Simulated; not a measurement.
# BiNaF6, a composed functional: a self-consistent calculation at fixed positions

Program: an electronic-structure code (development build), plane waves with its own PAW datasets. The cell matches entry 1527497 of the Crystallography Open Database, at 0.993 times its volume per atom.

## Input

Lengths are in Å, energies in eV and positions fractional. Keys for the starting density, mixing and convergence are left out.

```yaml
crystal:
  lattice:
    - [5.455293, 0.0, 0.0]
    - [-2.727647, 4.724426, 0.0]
    - [0.0, -3.149614, 5.041587]
  atoms:
    - { symbol: Bi, position: [0.0, 0.0, 0.0] }
    - { symbol: Na, position: [0.5, 0.0, 0.5] }
    - { symbol: F, position: [0.399, 0.214, 0.24] }
    - { symbol: F, position: [0.026, 0.425, 0.24] }
    - { symbol: F, position: [0.815, 0.841, 0.24] }
    - { symbol: F, position: [0.601, 0.786, 0.76] }
    - { symbol: F, position: [0.974, 0.575, 0.76] }
    - { symbol: F, position: [0.185, 0.159, 0.76] }
kpoints:
  mp_grid: { grid: [4, 5, 4], shift: [0.0, 0.0, 0.0] }
magnetization:
  spin_polarized: false
scf:
  occupations: { method: fermi_dirac }
  lower_state_search: "off"
hamiltonian:
  pseudopotentials: { kind: paw }
  xc: { exchange: r2scan, correlation: pbe }
basis:
  ecutwfc: 500
```

## Result

- Free energy: -18757.7290 eV per cell, -2344.7161 eV per atom (its zero depends on the PAW datasets)
- Energy extrapolated to zero smearing: -18757.7290 eV per cell
- Valence electrons: 66
- k-points at the start of the run: 42
- Spin: not polarised

Electrons near each atom are the smooth valence density's integral over a sphere (radii in Å: Bi 1.40, Na 1.40, F 0.96). The spheres may overlap, only waves up to 11 Å⁻¹ are summed, and the values aren't ionic charges.

| Atom | Electrons |
|---|---|
| Bi 1 | 13.15 |
| Na 2 | 8.13 |
| F 3 | 6.73 |
| F 4 | 6.73 |
| F 5 | 6.73 |
| F 6 | 6.73 |
| F 7 | 6.73 |
| F 8 | 6.73 |

Long-wave Fourier components of the smooth valence density, as its integral over the cell times exp(-iG·r), in electrons:

| h k l | d, Å | Re | Im |
|---|---|---|---|
| 0 0 1 | 5.042 | 5.83 | 0.00 |
| 0 1 -1 | 4.510 | 10.3 | 0.00 |
| 1 0 0 | 4.510 | 10.3 | 0.00 |
| 1 -1 0 | 4.510 | 10.3 | 0.00 |
| 0 1 0 | 4.007 | 15.4 | 0.00 |
| 1 0 -1 | 4.007 | 15.4 | 0.00 |
| 1 -1 1 | 4.007 | 15.4 | 0.00 |
| 0 1 -2 | 2.952 | 16.3 | 0.00 |
| 1 0 1 | 2.952 | 16.3 | 0.00 |
| 1 -1 -1 | 2.952 | 16.3 | 0.00 |
| 2 -1 0 | 2.728 | -0.30 | 0.00 |
| 1 1 -1 | 2.728 | -0.30 | 0.00 |
| 1 -2 1 | 2.728 | -0.30 | 0.00 |
| 1 -1 2 | 2.547 | -5.74 | 0.00 |

This state isn't known to be the ground state.
